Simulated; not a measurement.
# Ag4Br3, r2SCAN: a self-consistent calculation at fixed positions

Program: an electronic-structure code (development build), plane waves with its own PAW datasets. The cell is a crystal's, with a point defect. It was generated, and needn't be a real material.

## Input

Lengths are in Å, energies in eV and positions fractional. Keys for the starting density, mixing and convergence are left out.

```yaml
crystal:
  lattice:
    - [-2.913004, 2.867943, 5.806588]
    - [2.815497, -2.931862, 5.789793]
    - [2.871257, 2.906909, -0.040356]
  atoms:
    - { symbol: Ag, position: [0.978711, 0.964958, 0.045909] }
    - { symbol: Ag, position: [0.009655, 0.496063, 0.540022] }
    - { symbol: Ag, position: [0.498753, 0.991953, 0.467429] }
    - { symbol: Ag, position: [0.502397, 0.494468, 0.019626] }
    - { symbol: Br, position: [0.261045, 0.226345, 0.94633] }
    - { symbol: Br, position: [0.257823, 0.778031, 0.483672] }
    - { symbol: Br, position: [0.733951, 0.77744, 0.966955] }
kpoints:
  mp_grid: { grid: [3, 3, 5], shift: [0.5, 0.5, 0.5] }
magnetization:
  spin_polarized: false
scf:
  occupations: { method: fermi_dirac }
  lower_state_search: "off"
hamiltonian:
  pseudopotentials: { kind: paw }
  xc: r2scan
basis:
  ecutwfc: 500
```

## Result

- Free energy: -38794.4071 eV per cell, -5542.0582 eV per atom (its zero depends on the PAW datasets)
- Energy extrapolated to zero smearing: -38794.3834 eV per cell
- Valence electrons: 97
- k-points at the start of the run: 23
- Spin: not polarised

Electrons near each atom are the smooth valence density's integral over a sphere (radii in Å: Ag 1.40, Br 1.40). The spheres may overlap, only waves up to 11 Å⁻¹ are summed, and the values aren't ionic charges.

| Atom | Electrons |
|---|---|
| Ag 1 | 17.92 |
| Ag 2 | 17.82 |
| Ag 3 | 17.96 |
| Ag 4 | 17.81 |
| Br 5 | 6.10 |
| Br 6 | 6.14 |
| Br 7 | 6.16 |

Long-wave Fourier components of the smooth valence density, as its integral over the cell times exp(-iG·r), in electrons:

| h k l | d, Å | Re | Im |
|---|---|---|---|
| 1 0 0 | 6.682 | -1.49 | -4.48 |
| 0 1 0 | 6.655 | 2.47 | 9.31 |
| 1 1 0 | 5.797 | -6.57 | 4.49 |
| 0 0 1 | 4.085 | 4.08 | -3.54 |
| 1 -1 0 | 4.076 | 4.06 | -0.46 |
| 0 1 -1 | 3.515 | -2.34 | 6.82 |
| 2 1 0 | 3.498 | -2.52 | 5.29 |
| 1 0 -1 | 3.487 | -1.65 | 2.69 |
| 1 2 0 | 3.486 | -2.43 | 8.49 |
| 1 0 1 | 3.483 | 0.00 | 10.6 |
| 0 1 1 | 3.449 | 1.39 | -9.50 |
| 1 1 -1 | 3.371 | 41.3 | 14.1 |
| 2 0 0 | 3.341 | 43.6 | 1.87 |
| 0 2 0 | 3.327 | 43.1 | 10.1 |

This state isn't known to be the ground state.
